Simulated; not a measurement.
# N4Li4H8, r2SCAN: a self-consistent calculation at fixed positions

Program: an electronic-structure code (development build), plane waves with its own PAW datasets. The cell is a slab in vacuum. It was generated, and needn't be a real material.

## Input

Lengths are in Å, energies in eV and positions fractional. Keys for the starting density, mixing and convergence are left out.

```yaml
crystal:
  lattice:
    - [6.99263, 0.0, 0.0]
    - [0.076852, 6.369252, 0.0]
    - [0.0, 0.0, 18.48339979]
  atoms:
    - { symbol: "N", position: [0.390535, 0.418632, 0.5023237] }
    - { symbol: "N", position: [0.648547, 0.928925, 0.49752588] }
    - { symbol: "N", position: [0.878669, 0.407412, 0.49964838] }
    - { symbol: "N", position: [0.121996, 0.939585, 0.49666093] }
    - { symbol: Li, position: [0.631739, 0.2461, 0.53894555] }
    - { symbol: Li, position: [0.137403, 0.249931, 0.54012789] }
    - { symbol: H, position: [0.372402, 0.324026, 0.46168323] }
    - { symbol: H, position: [0.497405, 0.944984, 0.50442815] }
    - { symbol: H, position: [0.908437, 0.497803, 0.53651091] }
    - { symbol: H, position: [0.255129, 0.930353, 0.49164349] }
    - { symbol: H, position: [0.352278, 0.548033, 0.4887305] }
    - { symbol: H, position: [0.690549, 0.838421, 0.535925] }
    - { symbol: H, position: [0.923585, 0.502343, 0.46428409] }
    - { symbol: H, position: [0.080871, 0.796838, 0.51865841] }
    - { symbol: Li, position: [0.87162, 0.091423, 0.46218866] }
    - { symbol: Li, position: [0.628874, 0.581341, 0.45987211] }
kpoints:
  mp_grid: { grid: [3, 3, 1], shift: [0.0, 0.0, 0.0] }
magnetization:
  spin_polarized: false
scf:
  occupations: { method: gaussian, width: 0.0939 }
  lower_state_search: "off"
hamiltonian:
  pseudopotentials: { kind: paw }
  xc: r2scan
efield:
  axis: 3
  dipole_correction: true
  amplitude: 0.045
basis:
  ecutwfc: 500
```

## Result

- Free energy: -2492.5739 eV per cell, -155.7859 eV per atom (its zero depends on the PAW datasets)
- Energy extrapolated to zero smearing: -2492.5739 eV per cell
- Valence electrons: 40
- k-points at the start of the run: 5
- Spin: not polarised

Electrons near each atom are the smooth valence density's integral over a sphere (radii in Å: N 1.02, Li 1.40, H 0.66). The spheres may overlap, only waves up to 11 Å⁻¹ are summed, and the values aren't ionic charges.

| Atom | Electrons |
|---|---|
| N 1 | 5.45 |
| N 2 | 5.27 |
| N 3 | 5.49 |
| N 4 | 5.29 |
| Li 5 | 2.89 |
| Li 6 | 2.81 |
| H 7 | 1.06 |
| H 8 | 0.89 |
| H 9 | 1.19 |
| H 10 | 1.14 |
| H 11 | 1.23 |
| H 12 | 1.09 |
| H 13 | 1.12 |
| H 14 | 0.93 |
| Li 15 | 3.07 |
| Li 16 | 2.80 |

Long-wave Fourier components of the smooth valence density, as its integral over the cell times exp(-iG·r), in electrons:

| h k l | d, Å | Re | Im |
|---|---|---|---|
| 0 0 1 | 18.483 | -39.1 | -0.11 |
| 0 0 2 | 9.242 | 36.6 | 0.21 |
| 1 0 0 | 6.992 | 0.28 | 3.32 |
| 1 0 1 | 6.540 | 0.28 | -3.17 |
| 1 0 -1 | 6.540 | -0.82 | -3.25 |
| 0 1 0 | 6.369 | 0.17 | -4.51 |
| 0 0 3 | 6.161 | -32.8 | -0.30 |
| 0 1 1 | 6.022 | 0.70 | 4.41 |
| 0 1 -1 | 6.022 | -1.04 | 4.33 |
| 1 0 2 | 5.576 | -0.82 | 2.82 |
| 1 0 -2 | 5.576 | 1.28 | 2.96 |
| 0 1 2 | 5.244 | -1.46 | -4.03 |
| 0 1 -2 | 5.244 | 1.86 | -3.87 |
| 1 1 0 | 4.737 | 2.18 | -1.17 |

This state isn't known to be the ground state.
